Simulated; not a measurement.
# Si4Nb4Ir4, PBE: a self-consistent calculation at fixed positions

Program: an electronic-structure code (development build), plane waves with its own PAW datasets. The cell matches entry 7222610 of the Crystallography Open Database, at 0.995 times its volume per atom.

## Input

Lengths are in Å, energies in eV and positions fractional. Keys for the starting density, mixing and convergence are left out.

```yaml
crystal:
  lattice:
    - [6.402652, 0.0, 0.0]
    - [0.0, 3.788854, 0.0]
    - [0.0, 0.0, 7.265597]
  atoms:
    - { symbol: Si, position: [0.7296, 0.25, 0.3745] }
    - { symbol: Si, position: [0.7704, 0.75, 0.8745] }
    - { symbol: Si, position: [0.2296, 0.25, 0.1255] }
    - { symbol: Si, position: [0.2704, 0.75, 0.6255] }
    - { symbol: Nb, position: [0.976, 0.25, 0.6723] }
    - { symbol: Nb, position: [0.524, 0.75, 0.1723] }
    - { symbol: Nb, position: [0.476, 0.25, 0.8277] }
    - { symbol: Nb, position: [0.024, 0.75, 0.3277] }
    - { symbol: Ir, position: [0.35432, 0.25, 0.43691] }
    - { symbol: Ir, position: [0.14568, 0.75, 0.93691] }
    - { symbol: Ir, position: [0.85432, 0.25, 0.06309] }
    - { symbol: Ir, position: [0.64568, 0.75, 0.56309] }
kpoints:
  mp_grid: { grid: [3, 5, 3], shift: [0.5, 0.0, 0.0] }
magnetization:
  spin_polarized: false
scf:
  occupations: { method: gaussian, width: 0.0237 }
  lower_state_search: "off"
hamiltonian:
  pseudopotentials: { kind: paw }
  xc: pbe
basis:
  ecutwfc: 420
```

## Result

- Free energy: -68503.9369 eV per cell, -5708.6614 eV per atom (its zero depends on the PAW datasets)
- Energy extrapolated to zero smearing: -68503.9369 eV per cell
- Valence electrons: 136
- k-points at the start of the run: 12
- Spin: not polarised

Electrons near each atom are the smooth valence density's integral over a sphere (radii in Å: Si 1.40, Nb 1.40, Ir 1.40). The spheres may overlap, only waves up to 11 Å⁻¹ are summed, and the values aren't ionic charges.

| Atom | Electrons |
|---|---|
| Si 1 | 4.27 |
| Si 2 | 4.27 |
| Si 3 | 4.27 |
| Si 4 | 4.27 |
| Nb 5 | 11.37 |
| Nb 6 | 11.37 |
| Nb 7 | 11.37 |
| Nb 8 | 11.37 |
| Ir 9 | 16.39 |
| Ir 10 | 16.39 |
| Ir 11 | 16.39 |
| Ir 12 | 16.39 |

Long-wave Fourier components of the smooth valence density, as its integral over the cell times exp(-iG·r), in electrons:

| h k l | d, Å | Re | Im |
|---|---|---|---|
| 1 0 1 | 4.804 | 13.2 | 0.00 |
| 1 0 -1 | 4.804 | 13.2 | 0.00 |
| 0 0 2 | 3.633 | 14.6 | 0.00 |
| 0 1 1 | 3.360 | 5.66 | 0.00 |
| 0 1 -1 | 3.360 | -5.66 | 0.00 |
| 2 0 0 | 3.201 | 11.7 | 0.00 |
| 1 0 2 | 3.160 | 22.2 | 0.00 |
| 1 0 -2 | 3.160 | -22.2 | 0.00 |
| 1 1 1 | 2.975 | 24.0 | 0.00 |
| 1 1 -1 | 2.975 | 24.0 | 0.00 |
| 1 -1 1 | 2.975 | -24.0 | 0.00 |
| 1 -1 -1 | 2.975 | -24.0 | 0.00 |
| 2 0 1 | 2.930 | 6.89 | 0.00 |
| 2 0 -1 | 2.930 | -6.89 | 0.00 |

This state isn't known to be the ground state.
